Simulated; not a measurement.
# Sc3OsB4, LDA: a self-consistent calculation at fixed positions

Program: an electronic-structure code (development build), plane waves with its own PAW datasets. The cell is a known structure type with other elements put in, at an estimated volume. It was generated, and needn't be a real material.

## Input

Lengths are in Å, energies in eV and positions fractional. Keys for the starting density, mixing and convergence are left out.

```yaml
crystal:
  lattice:
    - [0.0, 4.511578, 0.0]
    - [3.351001, 0.0, 0.0]
    - [1.6755, 2.255789, -6.222884]
  atoms:
    - { symbol: Sc, position: [0.5, 0.0, 0.0] }
    - { symbol: Sc, position: [0.19096, 0.19096, 0.61808] }
    - { symbol: Sc, position: [0.80904, 0.80904, 0.38192] }
    - { symbol: Os, position: [0.0, 0.5, 0.0] }
    - { symbol: B, position: [0.53279, 0.37139, 0.25722] }
    - { symbol: B, position: [0.20999, 0.37139, 0.25722] }
    - { symbol: B, position: [0.46721, 0.62861, 0.74278] }
    - { symbol: B, position: [0.79001, 0.62861, 0.74278] }
kpoints:
  mp_grid: { grid: [4, 6, 3], shift: [0.5, 0.0, 0.0] }
magnetization:
  spin_polarized: false
scf:
  occupations: { method: gaussian, width: 0.0777 }
  lower_state_search: "off"
hamiltonian:
  pseudopotentials: { kind: paw }
  xc: lda
basis:
  ecutwfc: 420
```

## Result

- Free energy: -17986.8623 eV per cell, -2248.3578 eV per atom (its zero depends on the PAW datasets)
- Energy extrapolated to zero smearing: -17986.8543 eV per cell
- Valence electrons: 61
- k-points at the start of the run: 36
- Spin: not polarised

Electrons near each atom are the smooth valence density's integral over a sphere (radii in Å: Sc 1.40, Os 1.40, B 1.15). The spheres may overlap, only waves up to 11 Å⁻¹ are summed, and the values aren't ionic charges.

| Atom | Electrons |
|---|---|
| Sc 1 | 10.10 |
| Sc 2 | 9.97 |
| Sc 3 | 9.97 |
| Os 4 | 15.13 |
| B 5 | 3.40 |
| B 6 | 3.40 |
| B 7 | 3.40 |
| B 8 | 3.40 |

Long-wave Fourier components of the smooth valence density, as its integral over the cell times exp(-iG·r), in electrons:

| h k l | d, Å | Re | Im |
|---|---|---|---|
| 0 0 1 | 6.223 | 8.96 | 0.00 |
| 1 0 0 | 4.242 | 6.58 | 0.00 |
| 1 0 1 | 4.242 | 6.58 | 0.00 |
| 0 1 0 | 3.236 | -2.58 | 0.00 |
| 0 1 1 | 3.236 | -2.59 | 0.00 |
| 0 0 2 | 3.111 | 11.0 | 0.00 |
| 1 0 2 | 3.054 | -6.43 | 0.00 |
| 1 0 -1 | 3.054 | -6.43 | 0.00 |
| 1 1 1 | 2.690 | 0.47 | 0.00 |
| 1 -1 0 | 2.690 | 0.47 | 0.00 |
| 0 1 2 | 2.607 | -8.53 | 0.00 |
| 0 1 -1 | 2.607 | -8.53 | 0.00 |
| 1 -1 -1 | 2.469 | -20.3 | 0.00 |
| 1 1 0 | 2.469 | -20.3 | 0.00 |

This state isn't known to be the ground state.
